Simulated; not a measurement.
# Nd2Ge6Cr2, a composed functional: a self-consistent calculation at fixed positions

Program: an electronic-structure code (development build), plane waves with its own PAW datasets. The cell matches entry 4001998 of the Crystallography Open Database, at 0.998 times its volume per atom.

## Input

Lengths are in Å, energies in eV and positions fractional. Keys for the starting density, mixing and convergence are left out.

```yaml
crystal:
  lattice:
    - [6.12264, 0.0, 0.0]
    - [-3.06132, 5.302364, 0.0]
    - [0.0, 0.0, 5.687907]
  atoms:
    - { symbol: Nd, position: [0.3333, 0.6667, 0.75] }
    - { symbol: Nd, position: [0.6666, 0.3333, 0.25] }
    - { symbol: Ge, position: [0.19322, 0.3864, 0.25] }
    - { symbol: Ge, position: [0.80682, 0.19322, 0.75] }
    - { symbol: Ge, position: [0.6136, 0.80682, 0.25] }
    - { symbol: Ge, position: [0.80678, 0.6136, 0.75] }
    - { symbol: Ge, position: [0.19318, 0.80678, 0.25] }
    - { symbol: Ge, position: [0.3864, 0.19318, 0.75] }
    - { symbol: Cr, position: [0.0, 0.0, 0.0] }
    - { symbol: Cr, position: [0.0, 0.0, 0.5] }
kpoints:
  mp_grid: { grid: [4, 4, 3], shift: [0.0, 0.0, 0.5] }
magnetization:
  spin_polarized: false
scf:
  occupations: { method: fermi_dirac }
  lower_state_search: standard
hamiltonian:
  pseudopotentials: { kind: paw }
  xc: { exchange: r2scan, correlation: pbe }
basis:
  ecutwfc: 500
```

## Result

- Free energy: -47265.0511 eV per cell, -4726.5051 eV per atom (its zero depends on the PAW datasets)
- Energy extrapolated to zero smearing: -47264.6529 eV per cell
- Valence electrons: 140
- k-points at the start of the run: 20
- Spin: not polarised

Electrons near each atom are the smooth valence density's integral over a sphere (radii in Å: Nd 1.40, Ge 1.40, Cr 1.40). The spheres may overlap, only waves up to 11 Å⁻¹ are summed, and the values aren't ionic charges.

| Atom | Electrons |
|---|---|
| Nd 1 | 11.54 |
| Nd 2 | 11.54 |
| Ge 3 | 13.17 |
| Ge 4 | 13.17 |
| Ge 5 | 13.17 |
| Ge 6 | 13.17 |
| Ge 7 | 13.17 |
| Ge 8 | 13.17 |
| Cr 9 | 13.57 |
| Cr 10 | 13.57 |

Long-wave Fourier components of the smooth valence density, as its integral over the cell times exp(-iG·r), in electrons:

| h k l | d, Å | Re | Im |
|---|---|---|---|
| 0 1 0 | 5.302 | 12.4 | 0.00 |
| 1 0 0 | 5.302 | 12.4 | 0.00 |
| 1 -1 0 | 5.302 | 12.4 | 0.00 |
| 0 1 1 | 3.878 | 12.0 | 0.00 |
| 0 1 -1 | 3.878 | -12.0 | 0.00 |
| 1 0 1 | 3.878 | -12.0 | 0.00 |
| 1 0 -1 | 3.878 | 12.0 | 0.00 |
| 1 -1 1 | 3.878 | 12.0 | 0.00 |
| 1 -1 -1 | 3.878 | -12.0 | 0.00 |
| 1 1 0 | 3.061 | 17.4 | 0.00 |
| 1 -2 0 | 3.061 | 17.4 | 0.00 |
| 2 -1 0 | 3.061 | 17.4 | 0.01 |
| 0 0 2 | 2.844 | -50.2 | 0.00 |
| 0 2 0 | 2.651 | -12.9 | 0.00 |

This state isn't known to be the ground state.
